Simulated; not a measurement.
# Cu2C2O6Ge, r2SCAN +U: a self-consistent calculation at fixed positions

Program: an electronic-structure code (development build), plane waves with its own PAW datasets. The cell is a crystal's, with a point defect. It was generated, and needn't be a real material.

## Input

Lengths are in Å, energies in eV and positions fractional. Keys for the starting density, mixing and convergence are left out.

```yaml
crystal:
  lattice:
    - [4.935116, -0.007462, -0.015372]
    - [-2.474021, 4.30233, 0.011232]
    - [-0.01223, -2.861324, 5.373155]
  atoms:
    - { symbol: Cu, position: [0.992847, 0.957106, 0.984285], spin: 1.0 }
    - { symbol: Cu, position: [0.50054, 0.014056, 0.498798], spin: 1.0 }
    - { symbol: C, position: [0.24845, 0.512761, 0.75373], spin: 0.0 }
    - { symbol: C, position: [0.742193, 0.480059, 0.231913], spin: 0.0 }
    - { symbol: O, position: [0.550974, 0.518144, 0.780826], spin: 0.0 }
    - { symbol: O, position: [0.230708, 0.723869, 0.737282], spin: 0.0 }
    - { symbol: O, position: [0.978216, 0.225661, 0.748955], spin: 0.0 }
    - { symbol: O, position: [0.538307, 0.556722, 0.243731], spin: 0.0 }
    - { symbol: O, position: [0.774638, 0.26656, 0.233607], spin: 0.0 }
    - { symbol: O, position: [0.00104, 0.732742, 0.221352], spin: 0.0 }
    - { symbol: Ge, position: [0.672166, 0.252181, 0.919029], spin: 0.0 }
kpoints:
  mp_grid: { grid: [4, 5, 4], shift: [0.5, 0.0, 0.5] }
magnetization:
  spin_polarized: true
scf:
  occupations: { method: fermi_dirac }
  lower_state_search: "off"
hamiltonian:
  pseudopotentials: { kind: paw }
  xc: r2scan
  hubbard:
    projectors: atomic
    sites: [{ species: Cu, l: d, u: 2.52, j: 0.47 }]
basis:
  ecutwfc: 500
```

## Result

- Free energy: -21465.5424 eV per cell, -1951.4129 eV per atom (its zero depends on the PAW datasets)
- Energy extrapolated to zero smearing: -21465.5408 eV per cell
- Valence electrons: 96
- k-points at the start of the run: 40
- Spin: collinear, with every site's spin moment under 0.01 μB

Electrons near each atom are the smooth valence density's integral over a sphere (radii in Å: Cu 1.40, C 1.06, O 0.95, Ge 1.40). The spheres may overlap, only waves up to 11 Å⁻¹ are summed, and the values aren't ionic charges.

| Atom | Electrons |
|---|---|
| Cu 1 | 18.42 |
| Cu 2 | 18.29 |
| C 3 | 5.77 |
| C 4 | 7.21 |
| O 5 | 5.79 |
| O 6 | 6.23 |
| O 7 | 5.93 |
| O 8 | 6.04 |
| O 9 | 6.24 |
| O 10 | 6.03 |
| Ge 11 | 14.25 |

Long-wave Fourier components of the smooth valence density, as its integral over the cell times exp(-iG·r), in electrons:

| h k l | d, Å | Re | Im |
|---|---|---|---|
| 0 0 1 | 5.375 | 13.2 | 7.33 |
| 0 1 -1 | 4.152 | -8.03 | -6.04 |
| 1 -1 0 | 4.148 | -11.0 | -10.4 |
| 1 0 0 | 4.127 | -3.65 | 14.1 |
| 0 1 0 | 3.796 | 15.3 | -5.73 |
| 1 0 -1 | 3.784 | 18.0 | 11.0 |
| 1 -1 1 | 3.775 | 13.7 | -10.5 |
| 1 -1 -1 | 2.946 | 30.7 | -4.98 |
| 0 1 -2 | 2.938 | 32.5 | -6.46 |
| 1 0 1 | 2.926 | 32.2 | 8.61 |
| 0 0 2 | 2.688 | 4.54 | 8.30 |
| 0 1 1 | 2.582 | 2.64 | -0.78 |
| 1 0 -2 | 2.580 | 2.55 | 5.92 |
| 1 -1 2 | 2.569 | -0.81 | -7.92 |

This state isn't known to be the ground state.
